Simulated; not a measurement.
# Hg6Sc2Ir2LiO6Ag3, a composed functional: a self-consistent calculation at fixed positions

Program: an electronic-structure code (development build), plane waves with its own PAW datasets. The cell is a stack of two films. It was generated, and needn't be a real material.

## Input

Lengths are in Å, energies in eV and positions fractional. Keys for the starting density, mixing and convergence are left out.

```yaml
crystal:
  lattice:
    - [4.909298, -0.172116, 0.026339]
    - [0.220493, 6.097935, -0.125064]
    - [0.056758, -0.21535, 10.715197]
  atoms:
    - { symbol: Hg, position: [0.625646, 0.765759, 0.325734] }
    - { symbol: Hg, position: [0.139798, 0.002944, 0.404686] }
    - { symbol: Hg, position: [0.62268, 0.542382, 0.087126] }
    - { symbol: Hg, position: [0.131335, 0.263988, 0.160521] }
    - { symbol: Hg, position: [0.631991, 0.048873, 0.088093] }
    - { symbol: Hg, position: [0.11587, 0.507864, 0.397369] }
    - { symbol: Sc, position: [0.633226, 0.262755, 0.322393] }
    - { symbol: Sc, position: [0.151254, 0.758333, 0.160286] }
    - { symbol: Ir, position: [0.85671, 0.815706, 0.845861] }
    - { symbol: Ir, position: [0.887309, 0.692122, 0.547118] }
    - { symbol: Li, position: [0.395212, 0.75606, 0.693308] }
    - { symbol: O, position: [0.569349, 0.634715, 0.88083] }
    - { symbol: O, position: [0.660788, 0.042484, 0.946664] }
    - { symbol: O, position: [0.625777, 0.549478, 0.570995] }
    - { symbol: O, position: [0.678024, 0.917493, 0.670603] }
    - { symbol: O, position: [0.213511, 0.961257, 0.80913] }
    - { symbol: O, position: [0.088114, 0.590066, 0.723403] }
    - { symbol: Ag, position: [0.631613, 0.212754, 0.615418] }
    - { symbol: Ag, position: [0.134236, 0.273736, 0.767369] }
    - { symbol: Ag, position: [0.628293, 0.322624, 0.904689] }
kpoints:
  mp_grid: { grid: [4, 3, 2], shift: [0.0, 0.0, 0.5] }
magnetization:
  spin_polarized: false
scf:
  occupations: { method: fermi_dirac }
  lower_state_search: "off"
hamiltonian:
  pseudopotentials: { kind: paw }
  xc:
    exchange: { pbe: { weight: 1.0, kappa: 0.766, mu: 0.1697 } }
    correlation: lda
basis:
  ecutwfc: 420
```

## Result

- Free energy: -137548.2813 eV per cell, -6877.4141 eV per atom (its zero depends on the PAW datasets)
- Energy extrapolated to zero smearing: -137548.0583 eV per cell
- Valence electrons: 272
- k-points at the start of the run: 12
- Spin: not polarised

Electrons near each atom are the smooth valence density's integral over a sphere (radii in Å: Hg 1.40, Sc 1.40, Ir 1.40, Li 1.40, O 0.95, Ag 1.40). The spheres may overlap, only waves up to 11 Å⁻¹ are summed, and the values aren't ionic charges.

| Atom | Electrons |
|---|---|
| Hg 1 | 18.81 |
| Hg 2 | 18.74 |
| Hg 3 | 18.95 |
| Hg 4 | 18.77 |
| Hg 5 | 20.33 |
| Hg 6 | 19.14 |
| Sc 7 | 9.56 |
| Sc 8 | 9.52 |
| Ir 9 | 16.35 |
| Ir 10 | 17.36 |
| Li 11 | 4.39 |
| O 12 | 5.77 |
| O 13 | 6.58 |
| O 14 | 6.08 |
| O 15 | 5.72 |
| O 16 | 5.64 |
| O 17 | 5.64 |
| Ag 18 | 18.26 |
| Ag 19 | 18.28 |
| Ag 20 | 19.01 |

Long-wave Fourier components of the smooth valence density, as its integral over the cell times exp(-iG·r), in electrons:

| h k l | d, Å | Re | Im |
|---|---|---|---|
| 0 0 1 | 10.708 | 2.91 | -7.39 |
| 0 1 0 | 6.098 | -3.62 | -7.40 |
| 0 1 -1 | 5.394 | -4.45 | -20.1 |
| 0 0 2 | 5.354 | -7.86 | 7.52 |
| 0 1 1 | 5.209 | 13.4 | -16.7 |
| 1 0 0 | 4.912 | -3.73 | 35.5 |
| 1 0 1 | 4.484 | -41.5 | 20.0 |
| 1 0 -1 | 4.446 | -12.7 | 13.3 |
| 0 1 -2 | 4.106 | 9.21 | 3.43 |
| 0 1 2 | 3.945 | -20.7 | 8.78 |
| 1 1 0 | 3.828 | -17.8 | 11.1 |
| 1 -1 0 | 3.823 | 12.9 | -8.60 |
| 1 0 2 | 3.640 | -3.03 | 44.2 |
| 1 -1 1 | 3.640 | 21.3 | 8.94 |

This state isn't known to be the ground state.
